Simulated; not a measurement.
# ScS2F2, a composed functional: a self-consistent calculation at fixed positions

Program: an electronic-structure code (development build), plane waves with its own PAW datasets. The cell is a known structure type with other elements put in, then strained and with its atoms displaced. It was generated, and needn't be a real material.

## Input

Lengths are in Å, energies in eV and positions fractional. Keys for the starting density, mixing and convergence are left out.

```yaml
crystal:
  lattice:
    - [4.568909, -0.103696, -0.115202]
    - [-2.374258, 4.152668, 0.057855]
    - [-2.457657, 1.419152, 5.857406]
  atoms:
    - { symbol: Sc, position: [0.993489, 0.99278, 0.988527] }
    - { symbol: S, position: [0.128316, 0.869056, 0.376765] }
    - { symbol: S, position: [0.902932, 0.13354, 0.631501] }
    - { symbol: F, position: [0.297511, 0.680844, 0.886099] }
    - { symbol: F, position: [0.719514, 0.288272, 0.12656] }
kpoints:
  mp_grid: { grid: [5, 5, 3], shift: [0.0, 0.0, 0.5] }
magnetization:
  spin_polarized: false
scf:
  occupations: { method: cold, width: 0.0733 }
  lower_state_search: "off"
hamiltonian:
  pseudopotentials: { kind: paw }
  xc:
    exchange: { pbe: { weight: 1.0, kappa: 0.91, mu: 0.2654 } }
    correlation: pbesol
basis:
  ecutwfc: 420
```

## Result

- Free energy: -5610.1108 eV per cell, -1122.0222 eV per atom (its zero depends on the PAW datasets)
- Energy extrapolated to zero smearing: -5610.1108 eV per cell
- Valence electrons: 37
- k-points at the start of the run: 38
- Spin: not polarised

Electrons near each atom are the smooth valence density's integral over a sphere (radii in Å: Sc 1.40, S 1.32, F 0.96). The spheres may overlap, only waves up to 11 Å⁻¹ are summed, and the values aren't ionic charges.

| Atom | Electrons |
|---|---|
| Sc 1 | 9.75 |
| S 2 | 4.97 |
| S 3 | 5.15 |
| F 4 | 6.59 |
| F 5 | 6.58 |

Long-wave Fourier components of the smooth valence density, as its integral over the cell times exp(-iG·r), in electrons:

| h k l | d, Å | Re | Im |
|---|---|---|---|
| 0 0 1 | 5.794 | 12.0 | 0.45 |
| 1 -1 -1 | 3.995 | 9.88 | -0.60 |
| 0 1 0 | 3.990 | 8.47 | -0.11 |
| 1 0 0 | 3.782 | 9.68 | -0.05 |
| 0 1 1 | 3.704 | -3.04 | 0.25 |
| 1 0 -1 | 3.627 | -3.29 | -0.10 |
| 1 -1 0 | 3.621 | -2.44 | 1.48 |
| 1 -1 -2 | 3.035 | 6.56 | -1.16 |
| 0 1 -1 | 2.984 | 5.61 | 0.30 |
| 0 0 2 | 2.897 | 6.05 | 0.78 |
| 1 0 1 | 2.847 | 6.61 | 0.78 |
| 1 0 -2 | 2.657 | -7.34 | -0.71 |
| 0 1 2 | 2.649 | -7.48 | 1.08 |
| 1 -1 1 | 2.586 | -7.11 | 2.59 |

This state isn't known to be the ground state.
